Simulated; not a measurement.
# Si7C8, r2SCAN: a self-consistent calculation at fixed positions

Program: an electronic-structure code (development build), plane waves with its own PAW datasets. The cell is a crystal's, with a point defect. It was generated, and needn't be a real material.

## Input

Lengths are in Å, energies in eV and positions fractional. Keys for the starting density, mixing and convergence are left out.

```yaml
crystal:
  lattice:
    - [0.0, 4.37598295, 4.37598295]
    - [4.37598295, 0.0, 4.37598295]
    - [4.37598295, 4.37598295, 0.0]
  atoms:
    - { symbol: Si, position: [0.0, 0.0, 0.5] }
    - { symbol: Si, position: [0.0, 0.5, 0.0] }
    - { symbol: Si, position: [0.0, 0.5, 0.5] }
    - { symbol: Si, position: [0.5, 0.0, 0.0] }
    - { symbol: Si, position: [0.5, 0.0, 0.5] }
    - { symbol: Si, position: [0.5, 0.5, 0.0] }
    - { symbol: Si, position: [0.5, 0.5, 0.5] }
    - { symbol: C, position: [0.125620887, 0.125620887, 0.125620887], spin: 0.25 }
    - { symbol: C, position: [0.125620887, 0.125620887, 0.623137339], spin: 0.25 }
    - { symbol: C, position: [0.125620887, 0.623137339, 0.125620887], spin: 0.25 }
    - { symbol: C, position: [0.125, 0.625, 0.625] }
    - { symbol: C, position: [0.623137339, 0.125620887, 0.125620887], spin: 0.25 }
    - { symbol: C, position: [0.625, 0.125, 0.625] }
    - { symbol: C, position: [0.625, 0.625, 0.125] }
    - { symbol: C, position: [0.625, 0.625, 0.625] }
kpoints:
  mp_grid: { grid: [4, 4, 4], shift: [0.0, 0.0, 0.0] }
magnetization:
  spin_polarized: true
scf:
  occupations: { method: fermi_dirac, width: 0.0406 }
hamiltonian:
  pseudopotentials: { kind: paw }
  xc: r2scan
basis:
  ecutwfc: 500
total_charge: -3
```

## Result

- Free energy: -6455.9499 eV per cell, -430.3967 eV per atom (its zero depends on the PAW datasets)
- Energy extrapolated to zero smearing: -6455.9444 eV per cell
- Valence electrons: 63
- k-points at the start of the run: 8
- Spin: collinear
- Total spin moment of the cell: about 1.1 μB

Electrons near each atom are the smooth valence density's integral over a sphere (radii in Å: Si 1.40, C 1.06). The spheres may overlap, only waves up to 11 Å⁻¹ are summed, and the values aren't ionic charges. The spin moments are the program's own, from other spheres that don't overlap.

| Atom | Electrons | Spin moment, μB |
|---|---|---|
| Si 1 | 4.64 | 0.00 |
| Si 2 | 4.64 | 0.00 |
| Si 3 | 4.64 | 0.00 |
| Si 4 | 4.64 | 0.00 |
| Si 5 | 4.64 | 0.00 |
| Si 6 | 4.64 | 0.00 |
| Si 7 | 4.61 | 0.00 |
| C 8 | 4.10 | 0.19 |
| C 9 | 4.10 | 0.19 |
| C 10 | 4.10 | 0.19 |
| C 11 | 4.34 | 0.00 |
| C 12 | 4.10 | 0.19 |
| C 13 | 4.34 | 0.00 |
| C 14 | 4.34 | 0.00 |
| C 15 | 4.34 | 0.00 |

Long-wave Fourier components of the smooth valence density, as its integral over the cell times exp(-iG·r), in electrons:

| h k l | d, Å | Re | Im |
|---|---|---|---|
| 0 0 1 | 5.053 | -2.23 | -0.25 |
| 0 1 0 | 5.053 | -2.23 | -0.25 |
| 1 0 0 | 5.053 | -2.23 | -0.25 |
| 1 1 1 | 5.053 | -2.23 | 0.25 |
| 0 1 1 | 4.376 | -2.14 | 0.00 |
| 1 0 1 | 4.376 | -2.14 | 0.00 |
| 1 1 0 | 4.376 | -2.14 | 0.00 |
| 1 2 1 | 3.094 | -1.01 | 0.00 |
| 2 1 1 | 3.094 | -1.01 | 0.00 |
| 0 1 -1 | 3.094 | -1.01 | 0.00 |
| 1 0 -1 | 3.094 | -1.01 | 0.00 |
| 1 1 2 | 3.094 | -1.01 | 0.00 |
| 1 -1 0 | 3.094 | -1.01 | 0.00 |
| 0 1 2 | 2.639 | -0.63 | 0.14 |

This state isn't known to be the ground state.
